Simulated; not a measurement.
# Tm2Pt4, r2SCAN: a self-consistent calculation at fixed positions

Program: an electronic-structure code (development build), plane waves with its own PAW datasets. The cell is disordered. It was generated, and needn't be a real material.

## Input

Lengths are in Å, energies in eV and positions fractional. Keys for the starting density, mixing and convergence are left out.

```yaml
crystal:
  lattice:
    - [5.037505, -1.182684, 0.833757]
    - [-0.976557, 4.392876, 0.970584]
    - [-0.194363, 0.534228, 5.323523]
  atoms:
    - { symbol: Tm, position: [0.794962, 0.489229, 0.598824] }
    - { symbol: Tm, position: [0.394563, 0.964792, 0.229094] }
    - { symbol: Pt, position: [0.601484, 0.639787, 0.002139] }
    - { symbol: Pt, position: [0.315646, 0.873575, 0.760649] }
    - { symbol: Pt, position: [0.189722, 0.286094, 0.467494] }
    - { symbol: Pt, position: [0.029271, 0.129968, 0.950179] }
kpoints:
  mp_grid: { grid: [4, 5, 4], shift: [0.0, 0.0, 0.0] }
magnetization:
  spin_polarized: false
scf:
  occupations: { method: fermi_dirac }
  lower_state_search: standard
hamiltonian:
  pseudopotentials: { kind: paw }
  xc: r2scan
basis:
  ecutwfc: 500
```

## Result

- Free energy: -75992.7931 eV per cell, -12665.4655 eV per atom (its zero depends on the PAW datasets)
- Energy extrapolated to zero smearing: -75992.4650 eV per cell
- Valence electrons: 118
- k-points at the start of the run: 42
- Spin: not polarised

Electrons near each atom are the smooth valence density's integral over a sphere (radii in Å: Tm 1.40, Pt 1.40). The spheres may overlap, only waves up to 11 Å⁻¹ are summed, and the values aren't ionic charges.

| Atom | Electrons |
|---|---|
| Tm 1 | 21.07 |
| Tm 2 | 21.36 |
| Pt 3 | 17.47 |
| Pt 4 | 17.50 |
| Pt 5 | 17.49 |
| Pt 6 | 17.37 |

Long-wave Fourier components of the smooth valence density, as its integral over the cell times exp(-iG·r), in electrons:

| h k l | d, Å | Re | Im |
|---|---|---|---|
| 0 0 1 | 4.921 | 2.10 | 8.12 |
| 1 0 0 | 4.679 | -7.64 | -14.2 |
| 1 -1 0 | 3.999 | -0.29 | -10.7 |
| 0 1 0 | 3.924 | 6.55 | -0.26 |
| 1 0 1 | 3.921 | -19.9 | 16.2 |
| 0 1 1 | 3.875 | 16.1 | 0.77 |
| 1 -1 -1 | 3.408 | 7.63 | 13.3 |
| 1 0 -1 | 3.030 | 1.88 | -12.8 |
| 1 -1 1 | 2.868 | 16.5 | 14.7 |
| 1 1 1 | 2.688 | 24.7 | 8.08 |
| 0 1 -1 | 2.618 | 18.9 | 24.7 |
| 0 1 2 | 2.575 | -20.4 | -2.72 |
| 2 -1 0 | 2.569 | 25.8 | 16.1 |
| 1 1 0 | 2.510 | -12.1 | -50.9 |

This state isn't known to be the ground state.
